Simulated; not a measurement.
# Pb3Ca, PBE: a self-consistent calculation at fixed positions

Program: an electronic-structure code (development build), plane waves with its own PAW datasets. The cell is a known structure type with other elements put in, at an estimated volume. It was generated, and needn't be a real material.

## Input

Lengths are in Å, energies in eV and positions fractional. Keys for the starting density, mixing and convergence are left out.

```yaml
crystal:
  lattice:
    - [4.811537, 0.0, 0.0]
    - [0.0, 4.811537, 0.0]
    - [0.0, 0.0, 4.811537]
  atoms:
    - { symbol: Pb, position: [0.0, 0.5, 0.5] }
    - { symbol: Pb, position: [0.5, 0.0, 0.5] }
    - { symbol: Pb, position: [0.5, 0.5, 0.0] }
    - { symbol: Ca, position: [0.0, 0.0, 0.0] }
kpoints:
  mp_grid: { grid: [4, 4, 4], shift: [0.0, 0.0, 0.0] }
magnetization:
  spin_polarized: false
scf:
  occupations: { method: fermi_dirac, width: 0.1303 }
  lower_state_search: "off"
hamiltonian:
  pseudopotentials: { kind: paw }
  xc: pbe
basis:
  ecutwfc: 420
```

## Result

- Free energy: -37537.2109 eV per cell, -9384.3027 eV per atom (its zero depends on the PAW datasets)
- Energy extrapolated to zero smearing: -37537.1426 eV per cell
- Valence electrons: 52
- k-points at the start of the run: 10
- Spin: not polarised

Electrons near each atom are the smooth valence density's integral over a sphere (radii in Å: Pb 1.40, Ca 1.40). The spheres may overlap, only waves up to 11 Å⁻¹ are summed, and the values aren't ionic charges.

| Atom | Electrons |
|---|---|
| Pb 1 | 12.06 |
| Pb 2 | 12.06 |
| Pb 3 | 12.06 |
| Ca 4 | 8.46 |

Long-wave Fourier components of the smooth valence density, as its integral over the cell times exp(-iG·r), in electrons:

| h k l | d, Å | Re | Im |
|---|---|---|---|
| 0 0 1 | 4.811 | -3.09 | 0.00 |
| 0 1 0 | 4.811 | -3.09 | 0.00 |
| 1 0 0 | 4.811 | -3.09 | 0.00 |
| 0 1 1 | 3.402 | -2.33 | 0.00 |
| 0 1 -1 | 3.402 | -2.33 | 0.00 |
| 1 0 1 | 3.402 | -2.33 | 0.00 |
| 1 0 -1 | 3.402 | -2.33 | 0.00 |
| 1 1 0 | 3.402 | -2.33 | 0.00 |
| 1 -1 0 | 3.402 | -2.33 | 0.00 |
| 1 1 1 | 2.778 | 25.8 | 0.00 |
| 1 1 -1 | 2.778 | 25.8 | 0.00 |
| 1 -1 1 | 2.778 | 25.8 | 0.00 |
| 1 -1 -1 | 2.778 | 25.8 | 0.00 |
| 0 0 2 | 2.406 | 21.6 | 0.00 |

This state isn't known to be the ground state.
